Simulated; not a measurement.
# O4YbClBi2, r2SCAN: a self-consistent calculation at fixed positions

Program: an electronic-structure code (development build), plane waves with its own PAW datasets. The cell is a known structure type with other elements put in, at an estimated volume. It was generated, and needn't be a real material.

## Input

Lengths are in Å, energies in eV and positions fractional. Keys for the starting density, mixing and convergence are left out.

```yaml
crystal:
  lattice:
    - [3.853111, 0.0, 0.0]
    - [0.0, 3.853111, 0.0]
    - [0.0, 0.0, 8.871511]
  atoms:
    - { symbol: O, position: [0.5, 0.0, 0.839] }
    - { symbol: O, position: [0.0, 0.5, 0.839] }
    - { symbol: O, position: [0.5, 0.0, 0.161] }
    - { symbol: O, position: [0.0, 0.5, 0.161] }
    - { symbol: Yb, position: [0.0, 0.0, 0.0] }
    - { symbol: Cl, position: [0.0, 0.0, 0.5] }
    - { symbol: Bi, position: [0.5, 0.5, 0.7166] }
    - { symbol: Bi, position: [0.5, 0.5, 0.2834] }
kpoints:
  mp_grid: { grid: [5, 5, 2], shift: [0.0, 0.0, 0.0] }
magnetization:
  spin_polarized: false
scf:
  occupations: { method: fermi_dirac }
  lower_state_search: standard
hamiltonian:
  pseudopotentials: { kind: paw }
  xc: r2scan
basis:
  ecutwfc: 500
```

## Result

- Free energy: -41991.6126 eV per cell, -5248.9516 eV per atom (its zero depends on the PAW datasets)
- Energy extrapolated to zero smearing: -41991.4994 eV per cell
- Valence electrons: 85
- k-points at the start of the run: 12
- Spin: not polarised

Electrons near each atom are the smooth valence density's integral over a sphere (radii in Å: O 0.95, Yb 1.40, Cl 1.28, Bi 1.40). The spheres may overlap, only waves up to 11 Å⁻¹ are summed, and the values aren't ionic charges.

| Atom | Electrons |
|---|---|
| O 1 | 5.73 |
| O 2 | 5.73 |
| O 3 | 5.73 |
| O 4 | 5.73 |
| Yb 5 | 21.93 |
| Cl 6 | 6.22 |
| Bi 7 | 12.74 |
| Bi 8 | 12.74 |

Long-wave Fourier components of the smooth valence density, as its integral over the cell times exp(-iG·r), in electrons:

| h k l | d, Å | Re | Im |
|---|---|---|---|
| 0 0 1 | 8.871 | 22.8 | 0.00 |
| 0 0 2 | 4.436 | -4.10 | 0.00 |
| 0 1 0 | 3.853 | 3.86 | 0.00 |
| 1 0 0 | 3.853 | 3.86 | 0.00 |
| 0 1 1 | 3.534 | 17.5 | 0.00 |
| 0 1 -1 | 3.534 | 17.5 | 0.00 |
| 1 0 1 | 3.534 | 17.5 | 0.00 |
| 1 0 -1 | 3.534 | 17.5 | 0.00 |
| 0 0 3 | 2.957 | 4.02 | 0.00 |
| 0 1 2 | 2.909 | 33.2 | 0.00 |
| 0 1 -2 | 2.909 | 33.2 | 0.00 |
| 1 0 2 | 2.909 | 33.2 | 0.00 |
| 1 0 -2 | 2.909 | 33.2 | 0.00 |
| 1 1 0 | 2.725 | 15.5 | 0.00 |

This state isn't known to be the ground state.
